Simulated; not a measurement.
# V2As2Se2, a composed functional: a self-consistent calculation at fixed positions

Program: an electronic-structure code (development build), plane waves with its own PAW datasets. The cell is a known structure type with other elements put in, at an estimated volume. It was generated, and needn't be a real material.

## Input

Lengths are in Å, energies in eV and positions fractional. Keys for the starting density, mixing and convergence are left out.

```yaml
crystal:
  lattice:
    - [0.0, 0.0, 4.853162]
    - [3.485096, 0.0, 0.0]
    - [1.742548, 6.206129, -2.426581]
  atoms:
    - { symbol: V, position: [0.6188, 0.8812, 0.2376], spin: 2.0 }
    - { symbol: V, position: [0.3812, 0.1188, 0.7624], spin: -2.0 }
    - { symbol: As, position: [0.221, 0.5, 0.0] }
    - { symbol: As, position: [0.779, 0.5, 0.0] }
    - { symbol: Se, position: [0.211, 0.789, 0.422] }
    - { symbol: Se, position: [0.789, 0.211, 0.578] }
kpoints:
  mp_grid: { grid: [4, 5, 3], shift: [0, 0, 0] }
magnetization:
  spin_polarized: true
scf:
  occupations: { method: fermi_dirac }
hamiltonian:
  pseudopotentials: { kind: paw }
  xc:
    exchange: pbe
    correlation: pbe
    exx: { coeff: 0.153, omega: 0.291 }
total_charge: -1
basis:
  ecutwfc: 420
```

## Result

- Free energy: -26465.1205 eV per cell, -4410.8534 eV per atom (its zero depends on the PAW datasets)
- Energy extrapolated to zero smearing: -26465.0795 eV per cell
- Valence electrons: 89
- k-points at the start of the run: 31
- Spin: collinear
- Total spin moment of the cell: about -0.4 μB

Electrons near each atom are the smooth valence density's integral over a sphere (radii in Å: V 1.40, As 1.40, Se 1.40). The spheres may overlap, only waves up to 11 Å⁻¹ are summed, and the values aren't ionic charges. The spin moments are the program's own, from other spheres that don't overlap.

| Atom | Electrons | Spin moment, μB |
|---|---|---|
| V 1 | 12.20 | 1.49 |
| V 2 | 12.21 | -1.79 |
| As 3 | 14.58 | -0.01 |
| As 4 | 14.58 | -0.01 |
| Se 5 | 15.14 | -0.01 |
| Se 6 | 15.15 | 0.03 |

Long-wave Fourier components of the smooth valence density, as its integral over the cell times exp(-iG·r), in electrons:

| h k l | d, Å | Re | Im |
|---|---|---|---|
| 0 0 1 | 6.206 | 3.19 | 0.01 |
| 1 0 0 | 4.520 | -4.47 | 0.00 |
| 1 0 -1 | 4.520 | -4.47 | 0.00 |
| 0 1 0 | 3.355 | -2.70 | -0.02 |
| 0 1 1 | 3.355 | -2.70 | 0.02 |
| 1 0 1 | 3.148 | -0.72 | -0.01 |
| 1 0 -2 | 3.148 | -0.72 | 0.01 |
| 0 0 2 | 3.103 | 16.1 | 0.02 |
| 1 1 0 | 2.831 | 1.49 | 0.00 |
| 1 -1 -1 | 2.831 | 1.49 | 0.00 |
| 0 1 2 | 2.666 | -41.2 | 0.01 |
| 0 1 -1 | 2.666 | -41.2 | -0.01 |
| 1 1 1 | 2.575 | -21.6 | -0.01 |
| 1 1 -1 | 2.575 | -21.6 | 0.01 |

This state isn't known to be the ground state.
